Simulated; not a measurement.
# Ge2LuPt2, r2SCAN: a self-consistent calculation at fixed positions

Program: an electronic-structure code (development build), plane waves with its own PAW datasets. The cell is a known structure type with other elements put in, then strained and with its atoms displaced. It was generated, and needn't be a real material.

## Input

Lengths are in Å, energies in eV and positions fractional. Keys for the starting density, mixing and convergence are left out.

```yaml
crystal:
  lattice:
    - [-0.003331, 4.259404, -0.013342]
    - [4.171238, -0.003331, 0.002037]
    - [2.081482, 2.144227, -5.073277]
  atoms:
    - { symbol: Ge, position: [0.357903, 0.361825, 0.264908] }
    - { symbol: Ge, position: [0.606131, 0.637294, 0.721234] }
    - { symbol: Lu, position: [0.044743, 0.001557, 0.985915] }
    - { symbol: Pt, position: [0.744934, 0.265476, 0.497092] }
    - { symbol: Pt, position: [0.189983, 0.735138, 0.536292] }
kpoints:
  mp_grid: { grid: [5, 5, 4], shift: [0.5, 0.5, 0.0] }
magnetization:
  spin_polarized: false
scf:
  occupations: { method: fermi_dirac }
  lower_state_search: "off"
hamiltonian:
  pseudopotentials: { kind: paw }
  xc: r2scan
basis:
  ecutwfc: 500
```

## Result

- Free energy: -48426.1346 eV per cell, -9685.2269 eV per atom (its zero depends on the PAW datasets)
- Energy extrapolated to zero smearing: -48426.0950 eV per cell
- Valence electrons: 89
- k-points at the start of the run: 51
- Spin: not polarised

Electrons near each atom are the smooth valence density's integral over a sphere (radii in Å: Ge 1.40, Lu 1.40, Pt 1.40). The spheres may overlap, only waves up to 11 Å⁻¹ are summed, and the values aren't ionic charges.

| Atom | Electrons |
|---|---|
| Ge 1 | 13.40 |
| Ge 2 | 13.79 |
| Lu 3 | 22.73 |
| Pt 4 | 17.39 |
| Pt 5 | 17.42 |

Long-wave Fourier components of the smooth valence density, as its integral over the cell times exp(-iG·r), in electrons:

| h k l | d, Å | Re | Im |
|---|---|---|---|
| 0 0 1 | 5.067 | -11.5 | 4.87 |
| 1 0 1 | 3.936 | 4.80 | -5.96 |
| 1 0 0 | 3.918 | 7.65 | -6.31 |
| 0 1 0 | 3.859 | 2.63 | -0.23 |
| 0 1 1 | 3.856 | 4.00 | 0.95 |
| 1 -1 0 | 2.982 | 14.3 | -6.96 |
| 1 1 1 | 2.978 | 14.3 | -2.49 |
| 1 0 2 | 2.655 | 29.7 | 1.48 |
| 1 0 -1 | 2.639 | 23.5 | -6.47 |
| 0 1 -1 | 2.627 | 34.7 | -1.75 |
| 0 1 2 | 2.624 | 33.0 | 3.35 |
| 1 -1 1 | 2.576 | 29.9 | -1.52 |
| 1 1 2 | 2.572 | 30.5 | -2.61 |
| 1 -1 -1 | 2.565 | 30.8 | 0.05 |

This state isn't known to be the ground state.
